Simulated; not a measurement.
# Ni2Te2, r2SCAN: a self-consistent calculation at fixed positions

Program: an electronic-structure code (development build), plane waves with its own PAW datasets. The cell is a known structure type with other elements put in, at an estimated volume. It was generated, and needn't be a real material.

## Input

Lengths are in Å, energies in eV and positions fractional. Keys for the starting density, mixing and convergence are left out.

```yaml
crystal:
  lattice:
    - [5.63566535, 2.81783267, 2.81783267]
    - [2.81783267, 5.63566535, 2.81783267]
    - [2.81783267, 2.81783267, 5.63566535]
  atoms:
    - { symbol: Ni, position: [0.0, 0.0, 0.0], spin: 2.0 }
    - { symbol: Ni, position: [0.5, 0.5, 0.5], spin: 2.0 }
    - { symbol: Te, position: [0.25, 0.25, 0.25] }
    - { symbol: Te, position: [0.75, 0.75, 0.75] }
kpoints:
  mp_grid: { grid: [5, 5, 5], shift: [0.5, 0.5, 0.5] }
magnetization:
  spin_polarized: true
scf:
  occupations: { method: fermi_dirac, width: 0.0213 }
hamiltonian:
  pseudopotentials: { kind: paw }
  xc: r2scan
basis:
  ecutwfc: 500
```

## Result

- Free energy: -25680.1111 eV per cell, -6420.0278 eV per atom (its zero depends on the PAW datasets)
- Energy extrapolated to zero smearing: -25680.1084 eV per cell
- Valence electrons: 68
- k-points at the start of the run: 63 (the crystal's symmetry wasn't imposed)
- Spin: collinear
- Total spin moment of the cell: about 0.0 μB

Electrons near each atom are the smooth valence density's integral over a sphere (radii in Å: Ni 1.38, Te 1.40). The spheres may overlap, only waves up to 11 Å⁻¹ are summed, and the values aren't ionic charges. The spin moments are the program's own, from other spheres that don't overlap.

| Atom | Electrons | Spin moment, μB |
|---|---|---|
| Ni 1 | 17.11 | -1.09 |
| Ni 2 | 17.11 | 1.09 |
| Te 3 | 14.13 | 0.00 |
| Te 4 | 14.13 | 0.00 |

Long-wave Fourier components of the smooth valence density, as the integral over the cell of the density times exp(-iG·r), in electrons:

| h k l | d, Å | Re | Im |
|---|---|---|---|
| 1 0 1 | 3.254 | 8.03 | 0.00 |
| 1 1 0 | 3.254 | 8.03 | 0.00 |
| 0 1 1 | 3.254 | 8.03 | 0.00 |
| 2 2 2 | 3.254 | 8.05 | 0.00 |
| 1 1 2 | 2.818 | 43.9 | 0.00 |
| 2 1 1 | 2.818 | 43.9 | 0.00 |
| 1 2 1 | 2.818 | 43.9 | 0.00 |
| 0 1 -1 | 1.992 | 32.8 | 0.00 |
| 1 0 -1 | 1.992 | 32.8 | 0.00 |
| 1 -1 0 | 1.992 | 32.8 | 0.00 |
| 2 3 3 | 1.992 | 32.8 | 0.00 |
| 3 2 3 | 1.992 | 32.8 | 0.00 |
| 3 3 2 | 1.992 | 32.8 | 0.00 |
| 0 0 2 | 1.699 | 8.73 | 0.00 |

This state isn't known to be the ground state.
